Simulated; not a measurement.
# Rh4Ga4Er4, a composed functional: a self-consistent calculation at fixed positions

Program: an electronic-structure code (development build), plane waves with its own PAW datasets. The cell is a known structure type with other elements put in, at an estimated volume. It was generated, and needn't be a real material.

## Input

Lengths are in Å, energies in eV and positions fractional. Keys for the starting density, mixing and convergence are left out.

```yaml
crystal:
  lattice:
    - [7.15594208, 0.0, 0.0]
    - [0.0, 4.46412542, 0.0]
    - [0.0, 0.0, 7.16312572]
  atoms:
    - { symbol: Rh, position: [0.803, 0.25, 0.608] }
    - { symbol: Rh, position: [0.697, 0.75, 0.108] }
    - { symbol: Rh, position: [0.303, 0.25, 0.892] }
    - { symbol: Rh, position: [0.197, 0.75, 0.392] }
    - { symbol: Ga, position: [0.169, 0.25, 0.576] }
    - { symbol: Ga, position: [0.331, 0.75, 0.076] }
    - { symbol: Ga, position: [0.669, 0.25, 0.924] }
    - { symbol: Ga, position: [0.831, 0.75, 0.424] }
    - { symbol: Er, position: [0.014, 0.25, 0.183] }
    - { symbol: Er, position: [0.486, 0.75, 0.683] }
    - { symbol: Er, position: [0.514, 0.25, 0.317] }
    - { symbol: Er, position: [0.986, 0.75, 0.817] }
kpoints:
  mp_grid: { grid: [3, 4, 3], shift: [0.0, 0.0, 0.0] }
magnetization:
  spin_polarized: false
scf:
  occupations: { method: fermi_dirac, width: 0.0226 }
  lower_state_search: "off"
hamiltonian:
  pseudopotentials: { kind: paw }
  xc: { exchange: rpbe, correlation: pbe }
basis:
  ecutwfc: 420
```

## Result

- Free energy: -89194.6190 eV per cell, -7432.8849 eV per atom (its zero depends on the PAW datasets)
- Energy extrapolated to zero smearing: -89194.4813 eV per cell
- Valence electrons: 208
- k-points at the start of the run: 12
- Spin: not polarised

Electrons near each atom are the smooth valence density's integral over a sphere (radii in Å: Rh 1.40, Ga 1.40, Er 1.40). The spheres may overlap, only waves up to 11 Å⁻¹ are summed, and the values aren't ionic charges.

| Atom | Electrons |
|---|---|
| Rh 1 | 16.37 |
| Rh 2 | 16.37 |
| Rh 3 | 16.37 |
| Rh 4 | 16.37 |
| Ga 5 | 12.25 |
| Ga 6 | 12.25 |
| Ga 7 | 12.25 |
| Ga 8 | 12.25 |
| Er 9 | 20.08 |
| Er 10 | 20.08 |
| Er 11 | 20.08 |
| Er 12 | 20.08 |

Long-wave Fourier components of the smooth valence density, as its integral over the cell times exp(-iG·r), in electrons:

| h k l | d, Å | Re | Im |
|---|---|---|---|
| 1 0 1 | 5.063 | -3.88 | 0.00 |
| 1 0 -1 | 5.063 | -3.88 | 0.00 |
| 0 1 1 | 3.789 | -9.99 | 0.00 |
| 0 1 -1 | 3.789 | 9.99 | 0.00 |
| 0 0 2 | 3.582 | -9.81 | 0.00 |
| 2 0 0 | 3.578 | 3.95 | 0.00 |
| 1 1 1 | 3.348 | -6.85 | 0.00 |
| 1 1 -1 | 3.348 | -6.85 | 0.00 |
| 1 -1 1 | 3.348 | 6.85 | 0.00 |
| 1 -1 -1 | 3.348 | 6.85 | 0.00 |
| 1 0 2 | 3.203 | 11.1 | 0.00 |
| 1 0 -2 | 3.203 | -11.1 | 0.00 |
| 2 0 1 | 3.201 | -12.5 | 0.00 |
| 2 0 -1 | 3.201 | 12.5 | 0.00 |

This state isn't known to be the ground state.
